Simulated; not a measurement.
# As2, a composed functional: a self-consistent calculation at fixed positions

Program: an electronic-structure code (development build), plane waves with its own PAW datasets. The cell is a known structure type with other elements put in, then strained and with its atoms displaced. It was generated, and needn't be a real material.

## Input

Lengths are in Å, energies in eV and positions fractional. Keys for the starting density, mixing and convergence are left out.

```yaml
crystal:
  lattice:
    - [6.288784, -0.065193, 0.159482]
    - [-0.065193, 6.568894, -0.073266]
    - [0.115545, -0.053081, 4.573608]
  atoms:
    - { symbol: As, position: [0.740991, 0.256238, 0.005312] }
    - { symbol: As, position: [0.270311, 0.782873, 0.903795] }
kpoints:
  mp_grid: { grid: [3, 3, 4], shift: [0.5, 0.0, 0.0] }
magnetization:
  spin_polarized: false
scf:
  occupations: { method: cold, width: 0.0533 }
  lower_state_search: "off"
hamiltonian:
  pseudopotentials: { kind: paw }
  xc: { exchange: { slater: 0.6, rpbe: 0.4 }, correlation: lyp }
basis:
  ecutwfc: 420
```

## Result

- Free energy: -9565.8849 eV per cell, -4782.9424 eV per atom (its zero depends on the PAW datasets)
- Energy extrapolated to zero smearing: -9565.8839 eV per cell
- Valence electrons: 30
- k-points at the start of the run: 19
- Spin: not polarised

Electrons near each atom are the smooth valence density's integral over a sphere (radii in Å: As 1.40). The spheres may overlap, only waves up to 11 Å⁻¹ are summed, and the values aren't ionic charges.

| Atom | Electrons |
|---|---|
| As 1 | 13.33 |
| As 2 | 13.33 |

Long-wave Fourier components of the smooth valence density, as its integral over the cell times exp(-iG·r), in electrons:

| h k l | d, Å | Re | Im |
|---|---|---|---|
| 0 1 0 | 6.567 | 2.28 | -0.28 |
| 1 0 0 | 6.282 | -2.50 | 0.09 |
| 1 -1 0 | 4.584 | -24.2 | -2.12 |
| 0 0 1 | 4.568 | 22.2 | 6.51 |
| 1 1 0 | 4.496 | 23.5 | -3.75 |
| 0 1 -1 | 3.789 | 8.10 | -3.51 |
| 1 0 1 | 3.786 | 4.87 | 1.24 |
| 0 1 1 | 3.712 | -5.09 | -0.83 |
| 1 0 -1 | 3.609 | -8.35 | 2.77 |
| 1 -1 1 | 3.323 | -18.7 | -7.30 |
| 0 2 0 | 3.283 | -20.0 | 5.01 |
| 1 1 1 | 3.238 | 20.3 | 2.60 |
| 1 1 -1 | 3.171 | 16.3 | -7.74 |
| 1 -1 -1 | 3.155 | -19.0 | 3.81 |

This state isn't known to be the ground state.
